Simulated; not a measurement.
# Y2F2O2, a composed functional: a self-consistent calculation at fixed positions

Program: an electronic-structure code (development build), plane waves with its own PAW datasets. The cell is strained, with displaced atoms. It was generated, and needn't be a real material.

## Input

Lengths are in Å, energies in eV and positions fractional. Keys for the starting density, mixing and convergence are left out.

```yaml
crystal:
  lattice:
    - [3.780945, 0.000772, 0.018399]
    - [-1.889804, 3.271871, 0.00629]
    - [-1.859738, 1.120027, 6.155731]
  atoms:
    - { symbol: "Y", position: [0.24422, 0.777796, 0.720248] }
    - { symbol: "Y", position: [0.741909, 0.222228, 0.28499] }
    - { symbol: F, position: [0.353051, 0.615948, 0.112679] }
    - { symbol: F, position: [0.618821, 0.370617, 0.87389] }
    - { symbol: O, position: [0.143525, 0.909033, 0.34692] }
    - { symbol: O, position: [0.899304, 0.105812, 0.657793] }
kpoints:
  mp_grid: { grid: [3, 3, 2], shift: [0, 0, 0] }
magnetization:
  spin_polarized: false
scf:
  occupations: { method: fermi_dirac }
hamiltonian:
  pseudopotentials: { kind: paw }
  xc: { exchange: pbe, correlation: pbe, exx: { coeff: 0.207 } }
basis:
  ecutwfc: 420
```

## Result

The hybrid ran on the mesh above. Its free energy and density were then corrected to a 6×6×3 mesh, by adding the change that a PBE run showed between the two meshes.

- Free energy: -10464.8843 eV per cell, -1744.1474 eV per atom (its zero depends on the PAW datasets)
- Valence electrons: 48
- k-points at the start of the run: 10
- Spin: not polarised

Electrons near each atom are the smooth valence density's integral over a sphere (radii in Å: Y 1.40, F 0.96, O 0.95). The spheres may overlap, only waves up to 11 Å⁻¹ are summed, and the values aren't ionic charges.

| Atom | Electrons |
|---|---|
| Y 1 | 9.06 |
| Y 2 | 9.05 |
| F 3 | 6.79 |
| F 4 | 6.80 |
| O 5 | 5.83 |
| O 6 | 5.82 |

Long-wave Fourier components of the smooth valence density, as its integral over the cell times exp(-iG·r), in electrons:

| h k l | d, Å | Re | Im |
|---|---|---|---|
| 0 0 1 | 6.159 | -0.23 | 0.59 |
| 1 0 0 | 3.231 | -0.79 | -1.65 |
| 1 -1 -1 | 3.221 | -0.78 | -0.53 |
| 0 1 0 | 3.217 | 1.68 | -0.72 |
| 0 1 1 | 3.094 | -11.3 | 0.12 |
| 1 -1 0 | 3.089 | -9.42 | -0.62 |
| 0 0 2 | 3.080 | -12.7 | 0.49 |
| 1 0 -1 | 3.073 | -8.83 | -0.80 |
| 1 0 1 | 2.688 | -9.54 | 0.14 |
| 1 -1 -2 | 2.666 | -9.82 | 1.57 |
| 0 1 -1 | 2.658 | -9.81 | 0.40 |
| 0 1 2 | 2.462 | 1.60 | 1.23 |
| 1 -1 1 | 2.455 | 2.20 | 1.38 |
| 1 0 -2 | 2.435 | 2.91 | 1.02 |

This state isn't known to be the ground state.
